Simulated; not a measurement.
# O6K4Be2, r2SCAN: a self-consistent calculation at fixed positions

Program: an electronic-structure code (development build), plane waves with its own PAW datasets. The cell is a known structure type with other elements put in, at an estimated volume. It was generated, and needn't be a real material.

## Input

Lengths are in Å, energies in eV and positions fractional. Keys for the starting density, mixing and convergence are left out.

```yaml
crystal:
  lattice:
    - [5.661235, 0.0, 0.0]
    - [2.830618, -4.94797, 0.0]
    - [0.828945, 0.0, -6.951728]
  atoms:
    - { symbol: O, position: [0.202, 0.596, 0.25] }
    - { symbol: O, position: [0.798, 0.404, 0.75] }
    - { symbol: K, position: [0.332, 0.336, 0.75] }
    - { symbol: K, position: [0.668, 0.664, 0.25] }
    - { symbol: O, position: [0.573, 0.21, 0.293] }
    - { symbol: O, position: [0.217, 0.21, 0.207] }
    - { symbol: O, position: [0.427, 0.79, 0.707] }
    - { symbol: O, position: [0.783, 0.79, 0.793] }
    - { symbol: K, position: [0.0, 0.0, 0.5] }
    - { symbol: K, position: [0.0, 0.0, 0.0] }
    - { symbol: Be, position: [0.333, 0.334, 0.25] }
    - { symbol: Be, position: [0.667, 0.666, 0.75] }
kpoints:
  mp_grid: { grid: [4, 4, 3], shift: [0.0, 0.0, 0.0] }
magnetization:
  spin_polarized: false
scf:
  occupations: { method: fermi_dirac }
  lower_state_search: "off"
hamiltonian:
  pseudopotentials: { kind: paw }
  xc: r2scan
basis:
  ecutwfc: 500
```

## Result

- Free energy: -9762.0899 eV per cell, -813.5075 eV per atom (its zero depends on the PAW datasets)
- Energy extrapolated to zero smearing: -9762.0474 eV per cell
- Valence electrons: 76
- k-points at the start of the run: 17
- Spin: not polarised

Electrons near each atom are the smooth valence density's integral over a sphere (radii in Å: O 0.95, K 1.40, Be 1.31). The spheres may overlap, only waves up to 11 Å⁻¹ are summed, and the values aren't ionic charges.

| Atom | Electrons |
|---|---|
| O 1 | 5.70 |
| O 2 | 5.70 |
| K 3 | 7.82 |
| K 4 | 7.82 |
| O 5 | 5.73 |
| O 6 | 5.73 |
| O 7 | 5.73 |
| O 8 | 5.73 |
| K 9 | 7.90 |
| K 10 | 7.90 |
| Be 11 | 9.43 |
| Be 12 | 9.43 |

Long-wave Fourier components of the smooth valence density, as its integral over the cell times exp(-iG·r), in electrons:

| h k l | d, Å | Re | Im |
|---|---|---|---|
| 0 1 0 | 4.948 | 2.15 | 0.00 |
| 1 0 0 | 4.888 | 1.65 | 0.00 |
| 1 1 0 | 4.888 | 1.65 | 0.00 |
| 1 0 1 | 4.207 | -3.24 | 0.00 |
| 1 1 1 | 4.207 | 3.24 | 0.00 |
| 0 1 1 | 4.031 | -4.66 | 0.00 |
| 0 1 -1 | 4.031 | 4.66 | 0.00 |
| 1 0 -1 | 3.818 | 9.23 | 0.00 |
| 1 1 -1 | 3.818 | -9.23 | 0.00 |
| 0 0 2 | 3.476 | -28.3 | 0.00 |
| 1 0 2 | 2.981 | 11.6 | 0.00 |
| 1 1 2 | 2.981 | 11.6 | 0.00 |
| 1 2 0 | 2.845 | 16.6 | 0.00 |
| 1 -1 0 | 2.845 | 16.6 | 0.00 |

This state isn't known to be the ground state.
